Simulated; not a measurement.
# Tl2S4Al2, a composed functional: a self-consistent calculation at fixed positions

Program: an electronic-structure code (development build), plane waves with its own PAW datasets. The cell is a known structure type with other elements put in, at an estimated volume. It was generated, and needn't be a real material.

## Input

Lengths are in Å, energies in eV and positions fractional. Keys for the starting density, mixing and convergence are left out.

```yaml
crystal:
  lattice:
    - [0.0, 0.0, 6.047946]
    - [3.887419, -3.887419, 3.023973]
    - [3.887419, 3.887419, -3.023973]
  atoms:
    - { symbol: Tl, position: [0.25, 0.0, 0.0] }
    - { symbol: Tl, position: [0.75, 0.0, 0.0] }
    - { symbol: S, position: [0.6667, 0.5, 0.8334] }
    - { symbol: S, position: [0.1667, 0.1666, 0.5] }
    - { symbol: S, position: [0.3333, 0.5, 0.1666] }
    - { symbol: S, position: [0.8333, 0.8334, 0.5] }
    - { symbol: Al, position: [0.75, 0.5, 0.5] }
    - { symbol: Al, position: [0.25, 0.5, 0.5] }
kpoints:
  mp_grid: { grid: [4, 4, 4], shift: [0.0, 0.0, 0.0] }
magnetization:
  spin_polarized: false
scf:
  occupations: { method: fermi_dirac }
  lower_state_search: "off"
hamiltonian:
  pseudopotentials: { kind: paw }
  xc: { exchange: r2scan, correlation: pbe }
basis:
  ecutwfc: 500
```

## Result

- Free energy: -27625.8047 eV per cell, -3453.2256 eV per atom (its zero depends on the PAW datasets)
- Energy extrapolated to zero smearing: -27625.8045 eV per cell
- Valence electrons: 56
- k-points at the start of the run: 13
- Spin: not polarised

Electrons near each atom are the smooth valence density's integral over a sphere (radii in Å: Tl 1.40, S 1.32, Al 1.40). The spheres may overlap, only waves up to 11 Å⁻¹ are summed, and the values aren't ionic charges.

| Atom | Electrons |
|---|---|
| Tl 1 | 11.20 |
| Tl 2 | 11.20 |
| S 3 | 5.37 |
| S 4 | 5.37 |
| S 5 | 5.37 |
| S 6 | 5.37 |
| Al 7 | 2.13 |
| Al 8 | 2.13 |

Long-wave Fourier components of the smooth valence density, as the integral over the cell of the density times exp(-iG·r), in electrons:

| h k l | d, Å | Re | Im |
|---|---|---|---|
| 0 0 1 | 5.498 | 12.7 | 0.00 |
| 0 1 0 | 5.498 | 12.7 | 0.00 |
| 0 1 1 | 3.887 | 11.9 | 0.00 |
| 0 1 -1 | 3.887 | 11.9 | 0.00 |
| 2 1 -1 | 3.024 | -3.84 | 0.00 |
| 1 0 1 | 3.014 | -8.13 | 0.00 |
| 1 0 -2 | 3.014 | 8.13 | 0.00 |
| 1 1 1 | 3.014 | 8.13 | 0.00 |
| 1 1 -2 | 3.014 | -8.13 | 0.00 |
| 1 2 0 | 3.014 | -8.13 | 0.00 |
| 1 2 -1 | 3.014 | 8.13 | 0.00 |
| 1 -1 0 | 3.014 | 8.13 | 0.00 |
| 1 -1 -1 | 3.014 | -8.13 | 0.00 |
| 0 0 2 | 2.749 | 15.1 | 0.00 |

This state isn't known to be the ground state.
